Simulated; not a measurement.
# SnRb2I6, PBE: a self-consistent calculation at fixed positions

Program: an electronic-structure code (development build), plane waves with its own PAW datasets. The cell matches entry 1010052 of the Crystallography Open Database, at 1.042 times its volume per atom.

## Input

Lengths are in Å, energies in eV and positions fractional. Keys for the starting density, mixing and convergence are left out.

```yaml
crystal:
  lattice:
    - [0.0, 5.87985, 5.87985]
    - [5.87985, 0.0, 5.87985]
    - [5.87985, 5.87985, 0.0]
  atoms:
    - { symbol: Sn, position: [0.0, 0.0, 0.0] }
    - { symbol: Rb, position: [0.25, 0.25, 0.25] }
    - { symbol: Rb, position: [0.75, 0.75, 0.75] }
    - { symbol: I, position: [0.755, 0.245, 0.245] }
    - { symbol: I, position: [0.245, 0.755, 0.245] }
    - { symbol: I, position: [0.245, 0.755, 0.755] }
    - { symbol: I, position: [0.755, 0.245, 0.755] }
    - { symbol: I, position: [0.245, 0.245, 0.755] }
    - { symbol: I, position: [0.755, 0.755, 0.245] }
kpoints:
  mp_grid: { grid: [3, 3, 3], shift: [0.0, 0.0, 0.0] }
magnetization:
  spin_polarized: false
scf:
  occupations: { method: fermi_dirac, width: 0.0594 }
  lower_state_search: "off"
hamiltonian:
  pseudopotentials: { kind: paw }
  xc: pbe
total_charge: 1
basis:
  ecutwfc: 420
```

## Result

- Free energy: -57647.8998 eV per cell, -6405.3222 eV per atom (its zero depends on the PAW datasets)
- Energy extrapolated to zero smearing: -57647.8557 eV per cell
- Valence electrons: 133
- k-points at the start of the run: 4
- Spin: not polarised

Electrons near each atom are the smooth valence density's integral over a sphere (radii in Å: Sn 1.40, Rb 1.40, I 1.40). The spheres may overlap, only waves up to 11 Å⁻¹ are summed, and the values aren't ionic charges.

| Atom | Electrons |
|---|---|
| Sn 1 | 12.05 |
| Rb 2 | 7.41 |
| Rb 3 | 7.41 |
| I 4 | 15.02 |
| I 5 | 15.02 |
| I 6 | 15.02 |
| I 7 | 15.02 |
| I 8 | 15.02 |
| I 9 | 15.02 |

Long-wave Fourier components of the smooth valence density, as its integral over the cell times exp(-iG·r), in electrons:

| h k l | d, Å | Re | Im |
|---|---|---|---|
| 0 0 1 | 6.790 | 15.0 | 0.00 |
| 0 1 0 | 6.790 | 15.0 | 0.00 |
| 1 0 0 | 6.790 | 15.0 | 0.00 |
| 1 1 1 | 6.790 | 15.0 | 0.00 |
| 0 1 1 | 5.880 | 26.9 | 0.00 |
| 1 0 1 | 5.880 | 26.9 | 0.00 |
| 1 1 0 | 5.880 | 26.9 | 0.00 |
| 0 1 -1 | 4.158 | -3.89 | 0.00 |
| 1 0 -1 | 4.158 | -3.89 | 0.00 |
| 1 1 2 | 4.158 | -3.89 | 0.00 |
| 1 2 1 | 4.158 | -3.89 | 0.00 |
| 1 -1 0 | 4.158 | -3.89 | 0.00 |
| 2 1 1 | 4.158 | -3.89 | 0.00 |
| 0 1 2 | 3.546 | 8.42 | 0.00 |

This state isn't known to be the ground state.
